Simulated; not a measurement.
# TaCoN2, CAM-B3LYP: a self-consistent calculation at fixed positions

Program: an electronic-structure code (development build), plane waves with its own PAW datasets. The cell is a known structure type with other elements put in, at an estimated volume. It was generated, and needn't be a real material.

## Input

Lengths are in Å, energies in eV and positions fractional. Keys for the starting density, mixing and convergence are left out.

```yaml
crystal:
  lattice:
    - [3.105366, 0.0, 0.0]
    - [-1.552683, 2.68933, 0.0]
    - [0.0, -1.792883, 5.755889]
  atoms:
    - { symbol: Ta, position: [0.5, 0.0, 0.5] }
    - { symbol: Co, position: [0.0, 0.0, 0.0], spin: 3.0 }
    - { symbol: "N", position: [0.119, 0.238, 0.357] }
    - { symbol: "N", position: [0.881, 0.762, 0.643] }
kpoints:
  mp_grid: { grid: [7, 7, 3], shift: [0, 0, 0] }
magnetization:
  spin_polarized: true
scf:
  occupations: { method: fermi_dirac, width: 0.0607 }
hamiltonian:
  pseudopotentials: { kind: paw }
  xc: cam_b3lyp
basis:
  ecutwfc: 420
```

## Result

- Free energy: -15863.2314 eV per cell, -3965.8079 eV per atom (its zero depends on the PAW datasets)
- Energy extrapolated to zero smearing: -15863.2314 eV per cell
- Valence electrons: 40
- k-points at the start of the run: 44
- Spin: collinear
- Total spin moment of the cell: about 2.0 μB

Electrons near each atom are the smooth valence density's integral over a sphere (radii in Å: Ta 1.40, Co 1.39, N 1.02). The spheres may overlap, only waves up to 11 Å⁻¹ are summed, and the values aren't ionic charges. The spin moments are the program's own, from other spheres that don't overlap.

| Atom | Electrons | Spin moment, μB |
|---|---|---|
| Ta 1 | 12.28 | 0.00 |
| Co 2 | 16.33 | 1.88 |
| N 3 | 5.36 | 0.01 |
| N 4 | 5.36 | 0.01 |

Long-wave Fourier components of the smooth valence density, as its integral over the cell times exp(-iG·r), in electrons:

| h k l | d, Å | Re | Im |
|---|---|---|---|
| 0 0 1 | 5.756 | -0.67 | 0.00 |
| 0 0 2 | 2.878 | 17.0 | 0.00 |
| 0 1 -1 | 2.657 | 10.9 | 0.00 |
| 1 0 0 | 2.657 | 10.9 | 0.00 |
| 1 -1 0 | 2.657 | 10.9 | 0.00 |
| 0 1 0 | 2.568 | 17.2 | 0.00 |
| 1 0 -1 | 2.568 | 17.2 | 0.00 |
| 1 -1 1 | 2.568 | 17.2 | 0.00 |
| 0 1 -2 | 2.283 | 9.83 | 0.00 |
| 1 0 1 | 2.283 | 9.83 | 0.00 |
| 1 -1 -1 | 2.283 | 9.83 | 0.00 |
| 0 1 1 | 2.122 | 2.20 | 0.00 |
| 1 0 -2 | 2.122 | 2.20 | 0.00 |
| 1 -1 2 | 2.122 | 2.20 | 0.00 |

This state isn't known to be the ground state. A hybrid can settle in a wrong state on a partly filled d or f shell, so these values are doubtful.
